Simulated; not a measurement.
# Y2O2Br2, PBEsol: a self-consistent calculation at fixed positions

Program: an electronic-structure code (development build), plane waves with its own PAW datasets. The cell is a known structure type with other elements put in, at an estimated volume. It was generated, and needn't be a real material.

## Input

Lengths are in Å, energies in eV and positions fractional. Keys for the starting density, mixing and convergence are left out.

```yaml
crystal:
  lattice:
    - [4.009092, 0.0, 0.0]
    - [0.0, 4.009092, 0.0]
    - [0.0, 0.0, 6.776321]
  atoms:
    - { symbol: "Y", position: [0.0, 0.5, 0.18] }
    - { symbol: "Y", position: [0.5, 0.0, 0.82] }
    - { symbol: O, position: [0.0, 0.0, 0.0] }
    - { symbol: O, position: [0.5, 0.5, 0.0] }
    - { symbol: Br, position: [0.0, 0.5, 0.64] }
    - { symbol: Br, position: [0.5, 0.0, 0.36] }
kpoints:
  mp_grid: { grid: [5, 5, 3], shift: [0.0, 0.0, 0.5] }
magnetization:
  spin_polarized: false
scf:
  occupations: { method: cold, width: 0.0758 }
  lower_state_search: "off"
hamiltonian:
  pseudopotentials: { kind: paw }
  xc: pbesol
basis:
  ecutwfc: 420
```

## Result

- Free energy: -14196.8208 eV per cell, -2366.1368 eV per atom (its zero depends on the PAW datasets)
- Energy extrapolated to zero smearing: -14196.8208 eV per cell
- Valence electrons: 48
- k-points at the start of the run: 12
- Spin: not polarised

Electrons near each atom are the smooth valence density's integral over a sphere (radii in Å: Y 1.40, O 0.95, Br 1.40). The spheres may overlap, only waves up to 11 Å⁻¹ are summed, and the values aren't ionic charges.

| Atom | Electrons |
|---|---|
| Y 1 | 8.84 |
| Y 2 | 8.84 |
| O 3 | 5.66 |
| O 4 | 5.66 |
| Br 5 | 6.16 |
| Br 6 | 6.16 |

Long-wave Fourier components of the smooth valence density, as its integral over the cell times exp(-iG·r), in electrons:

| h k l | d, Å | Re | Im |
|---|---|---|---|
| 0 0 1 | 6.776 | 11.9 | 0.00 |
| 0 1 1 | 3.450 | 0.00 | 5.36 |
| 0 1 -1 | 3.450 | 0.00 | -5.36 |
| 1 0 1 | 3.450 | 0.00 | -5.36 |
| 1 0 -1 | 3.450 | 0.00 | 5.36 |
| 0 0 2 | 3.388 | 1.01 | 0.00 |
| 1 1 0 | 2.835 | -6.17 | 0.00 |
| 1 -1 0 | 2.835 | -6.17 | 0.00 |
| 1 1 1 | 2.615 | 7.19 | 0.00 |
| 1 1 -1 | 2.615 | 7.19 | 0.00 |
| 1 -1 1 | 2.615 | 7.19 | 0.00 |
| 1 -1 -1 | 2.615 | 7.19 | 0.00 |
| 0 1 2 | 2.588 | 0.00 | 10.8 |
| 0 1 -2 | 2.588 | 0.00 | -10.8 |

This state isn't known to be the ground state.
